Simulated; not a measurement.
# S8Mg2Sc4, PBE: a self-consistent calculation at fixed positions

Program: an electronic-structure code (development build), plane waves with its own PAW datasets. The cell matches entry 1536490 of the Crystallography Open Database, at 0.977 times its volume per atom.

## Input

Lengths are in Å, energies in eV and positions fractional. Keys for the starting density, mixing and convergence are left out.

```yaml
crystal:
  lattice:
    - [0.0, 5.27165, 5.27165]
    - [5.27165, 0.0, 5.27165]
    - [5.27165, 5.27165, 0.0]
  atoms:
    - { symbol: S, position: [0.383, 0.383, 0.383] }
    - { symbol: S, position: [0.399, 0.867, 0.867] }
    - { symbol: S, position: [0.383, 0.383, 0.851] }
    - { symbol: S, position: [0.867, 0.399, 0.867] }
    - { symbol: S, position: [0.851, 0.383, 0.383] }
    - { symbol: S, position: [0.867, 0.867, 0.867] }
    - { symbol: S, position: [0.383, 0.851, 0.383] }
    - { symbol: S, position: [0.867, 0.867, 0.399] }
    - { symbol: Mg, position: [0.0, 0.0, 0.0] }
    - { symbol: Mg, position: [0.25, 0.25, 0.25] }
    - { symbol: Sc, position: [0.625, 0.625, 0.625] }
    - { symbol: Sc, position: [0.125, 0.625, 0.625] }
    - { symbol: Sc, position: [0.625, 0.625, 0.125] }
    - { symbol: Sc, position: [0.625, 0.125, 0.625] }
kpoints:
  mp_grid: { grid: [3, 3, 3], shift: [0.0, 0.0, 0.0] }
magnetization:
  spin_polarized: false
scf:
  occupations: { method: fermi_dirac }
  lower_state_search: "off"
hamiltonian:
  pseudopotentials: { kind: paw }
  xc: pbe
basis:
  ecutwfc: 420
```

## Result

- Free energy: -19632.4399 eV per cell, -1402.3171 eV per atom (its zero depends on the PAW datasets)
- Energy extrapolated to zero smearing: -19632.4398 eV per cell
- Valence electrons: 112
- k-points at the start of the run: 4
- Spin: not polarised

Electrons near each atom are the smooth valence density's integral over a sphere (radii in Å: S 1.32, Mg 1.40, Sc 1.40). The spheres may overlap, only waves up to 11 Å⁻¹ are summed, and the values aren't ionic charges.

| Atom | Electrons |
|---|---|
| S 1 | 5.47 |
| S 2 | 5.47 |
| S 3 | 5.47 |
| S 4 | 5.47 |
| S 5 | 5.47 |
| S 6 | 5.47 |
| S 7 | 5.47 |
| S 8 | 5.47 |
| Mg 9 | 9.09 |
| Mg 10 | 9.09 |
| Sc 11 | 9.62 |
| Sc 12 | 9.62 |
| Sc 13 | 9.62 |
| Sc 14 | 9.62 |

Long-wave Fourier components of the smooth valence density, as its integral over the cell times exp(-iG·r), in electrons:

| h k l | d, Å | Re | Im |
|---|---|---|---|
| 1 1 1 | 6.087 | -6.35 | -6.35 |
| 0 0 1 | 6.087 | -6.35 | 6.35 |
| 0 1 0 | 6.087 | -6.35 | 6.35 |
| 1 0 0 | 6.087 | -6.35 | 6.35 |
| 1 1 2 | 3.728 | 15.6 | 0.00 |
| 1 2 1 | 3.728 | 15.6 | 0.00 |
| 1 -1 0 | 3.728 | 15.6 | 0.00 |
| 2 1 1 | 3.728 | 15.6 | 0.00 |
| 0 1 -1 | 3.728 | 15.6 | 0.00 |
| 1 0 -1 | 3.728 | 15.6 | 0.00 |
| 2 2 1 | 3.179 | 16.1 | -16.1 |
| 0 1 2 | 3.179 | 16.1 | 16.1 |
| 0 2 1 | 3.179 | 16.1 | 16.1 |
| 1 0 2 | 3.179 | 16.1 | 16.1 |

This state isn't known to be the ground state.
